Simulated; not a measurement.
# Fe6Se6, PBE: a self-consistent calculation at fixed positions

Program: an electronic-structure code (development build), plane waves with its own PAW datasets. The cell is a slab in vacuum. It was generated, and needn't be a real material.

## Input

Lengths are in Å, energies in eV and positions fractional. Keys for the starting density, mixing and convergence are left out.

```yaml
crystal:
  lattice:
    - [3.642016, 0.0, 0.0]
    - [1.95569, -3.067174, 0.0]
    - [0.0, 0.0, 30.544495]
  atoms:
    - { symbol: Fe, position: [0.924862, 0.088702, 0.12095] }
    - { symbol: Fe, position: [0.902103, 0.30727, 0.306456] }
    - { symbol: Fe, position: [0.968633, 0.335715, 0.497283] }
    - { symbol: Fe, position: [0.023721, 0.963211, 0.024195] }
    - { symbol: Fe, position: [0.887102, 0.153772, 0.220062] }
    - { symbol: Fe, position: [0.033699, 0.172919, 0.41838] }
    - { symbol: Se, position: [0.663853, 0.789143, 0.174014] }
    - { symbol: Se, position: [0.564562, 0.828179, 0.363742] }
    - { symbol: Se, position: [0.626282, 0.917481, 0.559552] }
    - { symbol: Se, position: [0.265995, 0.389256, 0.073798] }
    - { symbol: Se, position: [0.298727, 0.420635, 0.258784] }
    - { symbol: Se, position: [0.166486, 0.615614, 0.456278] }
kpoints:
  mp_grid: { grid: [6, 6, 1], shift: [0.5, 0.5, 0.0] }
magnetization:
  spin_polarized: false
scf:
  occupations: { method: fermi_dirac }
  lower_state_search: "off"
hamiltonian:
  pseudopotentials: { kind: paw }
  xc: pbe
basis:
  ecutwfc: 420
```

## Result

- Free energy: -59690.6260 eV per cell, -4974.2188 eV per atom (its zero depends on the PAW datasets)
- Energy extrapolated to zero smearing: -59690.2305 eV per cell
- Valence electrons: 192
- k-points at the start of the run: 18
- Spin: not polarised

Electrons near each atom are the smooth valence density's integral over a sphere (radii in Å: Fe 1.40, Se 1.40). The spheres may overlap, only waves up to 11 Å⁻¹ are summed, and the values aren't ionic charges.

| Atom | Electrons |
|---|---|
| Fe 1 | 15.55 |
| Fe 2 | 15.67 |
| Fe 3 | 16.00 |
| Fe 4 | 15.20 |
| Fe 5 | 16.10 |
| Fe 6 | 16.12 |
| Se 7 | 15.17 |
| Se 8 | 15.07 |
| Se 9 | 14.68 |
| Se 10 | 15.12 |
| Se 11 | 15.44 |
| Se 12 | 15.83 |

Long-wave Fourier components of the smooth valence density, as the integral over the cell of the density times exp(-iG·r), in electrons:

| h k l | d, Å | Re | Im |
|---|---|---|---|
| 0 0 1 | 30.544 | -25.0 | -99.7 |
| 0 0 2 | 15.272 | 20.6 | -12.6 |
| 0 0 3 | 10.181 | -21.0 | -17.8 |
| 0 0 4 | 7.636 | 17.6 | -9.66 |
| 0 0 5 | 6.109 | -2.20 | -17.2 |
| 0 0 6 | 5.091 | -8.86 | -9.40 |
| 0 0 7 | 4.364 | 5.93 | -5.12 |
| 0 0 8 | 3.818 | -7.02 | -0.87 |
| 0 0 9 | 3.394 | 11.2 | -11.4 |
| 1 1 0 | 3.192 | 0.45 | -12.8 |
| 1 1 1 | 3.174 | 14.5 | 13.3 |
| 1 1 -1 | 3.174 | 36.7 | 30.8 |
| 1 1 2 | 3.124 | 18.7 | 2.72 |
| 1 1 -2 | 3.124 | -26.1 | 6.02 |

This state isn't known to be the ground state. Spin polarisation was switched off, and a magnetic state may lie much lower.
